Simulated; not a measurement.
# KYbSe2, r2SCAN: a self-consistent calculation at fixed positions

Program: an electronic-structure code (development build), plane waves with its own PAW datasets. The cell is a known structure type with other elements put in, at an estimated volume. It was generated, and needn't be a real material.

## Input

Lengths are in Å, energies in eV and positions fractional. Keys for the starting density, mixing and convergence are left out.

```yaml
crystal:
  lattice:
    - [4.119823, 0.0, 0.0]
    - [-2.059911, 3.567871, 0.0]
    - [0.0, -2.378577, 7.560548]
  atoms:
    - { symbol: K, position: [0.0, 0.0, 0.0] }
    - { symbol: Yb, position: [0.5, 0.0, 0.5] }
    - { symbol: Se, position: [0.23346, 0.46692, 0.70038] }
    - { symbol: Se, position: [0.76654, 0.53308, 0.29962] }
kpoints:
  mp_grid: { grid: [5, 5, 3], shift: [0.0, 0.5, 0.0] }
magnetization:
  spin_polarized: false
scf:
  occupations: { method: fermi_dirac, width: 0.0538 }
  lower_state_search: standard
hamiltonian:
  pseudopotentials: { kind: paw }
  xc: r2scan
basis:
  ecutwfc: 500
```

## Result

- Free energy: -26311.6452 eV per cell, -6577.9113 eV per atom (its zero depends on the PAW datasets)
- Energy extrapolated to zero smearing: -26311.6172 eV per cell
- Valence electrons: 65
- k-points at the start of the run: 24
- Spin: not polarised

Electrons near each atom are the smooth valence density's integral over a sphere (radii in Å: K 1.40, Yb 1.40, Se 1.40). The spheres may overlap, only waves up to 11 Å⁻¹ are summed, and the values aren't ionic charges.

| Atom | Electrons |
|---|---|
| K 1 | 7.87 |
| Yb 2 | 21.97 |
| Se 3 | 15.15 |
| Se 4 | 15.15 |

Long-wave Fourier components of the smooth valence density, as its integral over the cell times exp(-iG·r), in electrons:

| h k l | d, Å | Re | Im |
|---|---|---|---|
| 0 0 1 | 7.561 | -23.5 | 0.00 |
| 0 0 2 | 3.780 | 4.07 | 0.00 |
| 1 0 0 | 3.525 | -9.54 | 0.00 |
| 1 -1 0 | 3.525 | -9.54 | 0.00 |
| 0 1 -1 | 3.525 | -9.54 | 0.00 |
| 1 0 -1 | 3.403 | -0.02 | 0.00 |
| 1 -1 1 | 3.403 | -0.02 | 0.00 |
| 0 1 0 | 3.403 | -0.03 | 0.00 |
| 1 0 1 | 3.020 | 41.6 | 0.00 |
| 1 -1 -1 | 3.020 | 41.6 | 0.00 |
| 0 1 -2 | 3.020 | 41.6 | 0.00 |
| 1 0 -2 | 2.804 | -0.62 | 0.00 |
| 0 1 1 | 2.804 | -0.61 | 0.00 |
| 1 -1 2 | 2.804 | -0.62 | 0.00 |

This state isn't known to be the ground state.
